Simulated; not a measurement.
# TlCa2N2, PBE: a self-consistent calculation at fixed positions

Program: an electronic-structure code (development build), plane waves with its own PAW datasets. The cell is a known structure type with other elements put in, then strained and with its atoms displaced. It was generated, and needn't be a real material.

## Input

Lengths are in Å, energies in eV and positions fractional. Keys for the starting density, mixing and convergence are left out.

```yaml
crystal:
  lattice:
    - [0.008287, 3.848267, -0.005038]
    - [3.859273, 0.008287, -0.003487]
    - [1.939938, 1.937174, -6.795245]
  atoms:
    - { symbol: Tl, position: [0.99895, 0.99356, 0.994688] }
    - { symbol: Ca, position: [0.327903, 0.324235, 0.332159] }
    - { symbol: Ca, position: [0.677044, 0.650272, 0.667839] }
    - { symbol: "N", position: [0.135484, 0.136101, 0.689551] }
    - { symbol: "N", position: [0.8515, 0.849747, 0.28774] }
kpoints:
  mp_grid: { grid: [5, 5, 3], shift: [0.0, 0.0, 0.0] }
magnetization:
  spin_polarized: false
scf:
  occupations: { method: tetrahedron }
  lower_state_search: "off"
hamiltonian:
  pseudopotentials: { kind: paw }
  xc: pbe
basis:
  ecutwfc: 420
```

## Result

- Free energy: -15847.1381 eV per cell, -3169.4276 eV per atom (its zero depends on the PAW datasets)
- Valence electrons: 43
- k-points at the start of the run: 38
- Spin: not polarised

Electrons near each atom are the smooth valence density's integral over a sphere (radii in Å: Tl 1.40, Ca 1.40, N 1.02). The spheres may overlap, only waves up to 11 Å⁻¹ are summed, and the values aren't ionic charges.

| Atom | Electrons |
|---|---|
| Tl 1 | 11.60 |
| Ca 2 | 8.44 |
| Ca 3 | 8.41 |
| N 4 | 4.69 |
| N 5 | 4.72 |

Long-wave Fourier components of the smooth valence density, as its integral over the cell times exp(-iG·r), in electrons:

| h k l | d, Å | Re | Im |
|---|---|---|---|
| 0 0 1 | 6.791 | -0.16 | 0.17 |
| 0 1 1 | 3.714 | 6.39 | 0.64 |
| 0 1 0 | 3.711 | 6.52 | 0.00 |
| 1 0 1 | 3.705 | 5.51 | 0.95 |
| 1 0 0 | 3.700 | 7.37 | 0.34 |
| 0 0 2 | 3.396 | -4.83 | -0.38 |
| 0 1 2 | 2.940 | 11.2 | 0.37 |
| 1 0 2 | 2.936 | 11.2 | -0.89 |
| 0 1 -1 | 2.934 | 11.3 | 1.10 |
| 1 0 -1 | 2.928 | 11.3 | -0.16 |
| 1 1 1 | 2.731 | 22.6 | 2.14 |
| 1 -1 0 | 2.719 | 22.6 | -1.21 |
| 1 1 2 | 2.536 | -1.13 | -0.17 |
| 1 1 0 | 2.531 | -0.76 | -0.17 |

This state isn't known to be the ground state.
